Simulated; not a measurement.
# PdCoO2, PBE: a self-consistent calculation at fixed positions

Program: an electronic-structure code (development build), plane waves with its own PAW datasets. The cell is strained, with displaced atoms. It was generated, and needn't be a real material.

## Input

Lengths are in Å, energies in eV and positions fractional. Keys for the starting density, mixing and convergence are left out.

```yaml
crystal:
  lattice:
    - [1.335402, 2.449571, -0.059532]
    - [-1.433301, 2.506093, -0.032751]
    - [-0.023471, -1.763503, 6.027895]
  atoms:
    - { symbol: Pd, position: [0.980566, 0.013637, 0.015891], spin: 1, spin_axis: [1.0, 0.0, 0.0] }
    - { symbol: Co, position: [0.507676, 0.445356, 0.501989], spin: 3, spin_axis: [1.0, 0.0, 0.0] }
    - { symbol: O, position: [0.026928, 0.19353, 0.358209] }
    - { symbol: O, position: [0.91772, 0.929589, 0.664561] }
kpoints:
  mp_grid: { grid: [8, 7, 3], shift: [0.0, 0.0, 0.0] }
magnetization:
  noncollinear: true
  spin_orbit: false
  spin_spiral: { q: [-0.138, 0.026, -0.343] }
scf:
  occupations: { method: gaussian, width: 0.0279 }
hamiltonian:
  pseudopotentials: { kind: paw }
  xc: pbe
basis:
  ecutwfc: 420
```

## Result

- Free energy: -13230.6424 eV per cell, -3307.6606 eV per atom (its zero depends on the PAW datasets)
- Energy extrapolated to zero smearing: -13230.6417 eV per cell
- Valence electrons: 47
- k-points at the start of the run: 85
- Spin: spinor wavefunctions, with every site's spin moment under 0.01 μB

Electrons near each atom are the smooth valence density's integral over a sphere (radii in Å: Pd 1.40, Co 1.39, O 0.95). The spheres may overlap, only waves up to 11 Å⁻¹ are summed, and the values aren't ionic charges.

| Atom | Electrons |
|---|---|
| Pd 1 | 17.27 |
| Co 2 | 19.00 |
| O 3 | 5.87 |
| O 4 | 5.76 |

Long-wave Fourier components of the smooth valence density, as its integral over the cell times exp(-iG·r), in electrons:

| h k l | d, Å | Re | Im |
|---|---|---|---|
| 0 0 1 | 5.993 | -5.93 | -0.93 |
| 0 0 2 | 2.997 | 20.9 | -2.21 |
| 1 1 -1 | 2.465 | 2.88 | -2.65 |
| 0 1 0 | 2.435 | 3.74 | -6.47 |
| 0 1 -1 | 2.372 | 20.9 | 3.42 |
| 1 1 0 | 2.364 | 22.3 | 2.88 |
| 1 0 0 | 2.343 | 4.88 | 2.81 |
| 1 0 -1 | 2.316 | 17.7 | 1.15 |
| 1 1 -2 | 2.204 | 11.3 | 5.75 |
| 0 1 1 | 2.156 | 11.8 | 4.71 |
| 1 0 1 | 2.069 | 12.5 | -0.98 |
| 0 1 -2 | 2.030 | -7.01 | -1.26 |
| 1 0 -2 | 2.014 | -6.16 | 1.39 |
| 1 1 1 | 2.004 | -7.43 | -1.51 |

This state isn't known to be the ground state.
